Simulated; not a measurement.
# Cd4O6K4F, r2SCAN: a self-consistent calculation at fixed positions

Program: an electronic-structure code (development build), plane waves with its own PAW datasets. The cell is a crystal's, with a point defect. It was generated, and needn't be a real material.

## Input

Lengths are in Å, energies in eV and positions fractional. Keys for the starting density, mixing and convergence are left out.

```yaml
crystal:
  lattice:
    - [6.623835, -0.017785, 0.067737]
    - [-0.018633, 6.774777, -0.010798]
    - [-2.917683, -0.001506, 5.881236]
  atoms:
    - { symbol: Cd, position: [0.341894, 0.120605, 0.075059] }
    - { symbol: Cd, position: [0.636452, 0.624615, 0.431047] }
    - { symbol: Cd, position: [0.688414, 0.856213, 0.949851] }
    - { symbol: Cd, position: [0.338528, 0.348663, 0.587732] }
    - { symbol: O, position: [0.388822, 0.392995, 0.266233] }
    - { symbol: O, position: [0.618265, 0.891846, 0.228142] }
    - { symbol: O, position: [0.605185, 0.612615, 0.712914] }
    - { symbol: O, position: [0.390795, 0.105034, 0.785131] }
    - { symbol: K, position: [0.168694, 0.877711, 0.418266] }
    - { symbol: K, position: [0.829627, 0.359805, 0.068353] }
    - { symbol: K, position: [0.813293, 0.161929, 0.596267] }
    - { symbol: K, position: [0.132105, 0.654462, 0.905048] }
    - { symbol: O, position: [0.001097, 0.005094, 0.026627] }
    - { symbol: O, position: [0.014969, 0.492121, 0.516111] }
    - { symbol: F, position: [0.628007, 0.806905, 0.626012] }
kpoints:
  mp_grid: { grid: [3, 3, 3], shift: [0.0, 0.5, 0.5] }
magnetization:
  spin_polarized: false
scf:
  occupations: { method: gaussian, width: 0.0385 }
  lower_state_search: "off"
hamiltonian:
  pseudopotentials: { kind: paw }
  xc: r2scan
basis:
  ecutwfc: 500
```

## Result

- Free energy: -43457.3597 eV per cell, -2897.1573 eV per atom (its zero depends on the PAW datasets)
- Energy extrapolated to zero smearing: -43457.3566 eV per cell
- Valence electrons: 159
- k-points at the start of the run: 14
- Spin: not polarised

Electrons near each atom are the smooth valence density's integral over a sphere (radii in Å: Cd 1.40, O 0.95, K 1.40, F 0.96). The spheres may overlap, only waves up to 11 Å⁻¹ are summed, and the values aren't ionic charges.

| Atom | Electrons |
|---|---|
| Cd 1 | 18.85 |
| Cd 2 | 19.47 |
| Cd 3 | 19.02 |
| Cd 4 | 18.85 |
| O 5 | 5.60 |
| O 6 | 5.62 |
| O 7 | 5.80 |
| O 8 | 5.66 |
| K 9 | 7.89 |
| K 10 | 7.86 |
| K 11 | 7.87 |
| K 12 | 7.87 |
| O 13 | 5.62 |
| O 14 | 5.56 |
| F 15 | 7.04 |

Long-wave Fourier components of the smooth valence density, as its integral over the cell times exp(-iG·r), in electrons:

| h k l | d, Å | Re | Im |
|---|---|---|---|
| 0 1 0 | 6.775 | 3.91 | 4.88 |
| 1 0 0 | 5.964 | -32.7 | 5.42 |
| 0 0 1 | 5.911 | -2.75 | 4.82 |
| 1 0 -1 | 5.586 | 10.8 | 1.13 |
| 1 -1 0 | 4.490 | 36.6 | 1.74 |
| 1 1 0 | 4.463 | -36.6 | -3.10 |
| 0 1 -1 | 4.461 | 38.4 | 1.55 |
| 0 1 1 | 4.447 | 36.1 | -3.80 |
| 1 -1 -1 | 4.316 | -5.52 | -6.62 |
| 1 1 -1 | 4.304 | -4.32 | 10.7 |
| 1 0 1 | 3.504 | 4.92 | 0.05 |
| 0 2 0 | 3.387 | -2.71 | 3.77 |
| 2 0 -1 | 3.302 | -5.63 | 12.8 |
| 1 0 -2 | 3.275 | 22.4 | -0.41 |

This state isn't known to be the ground state.
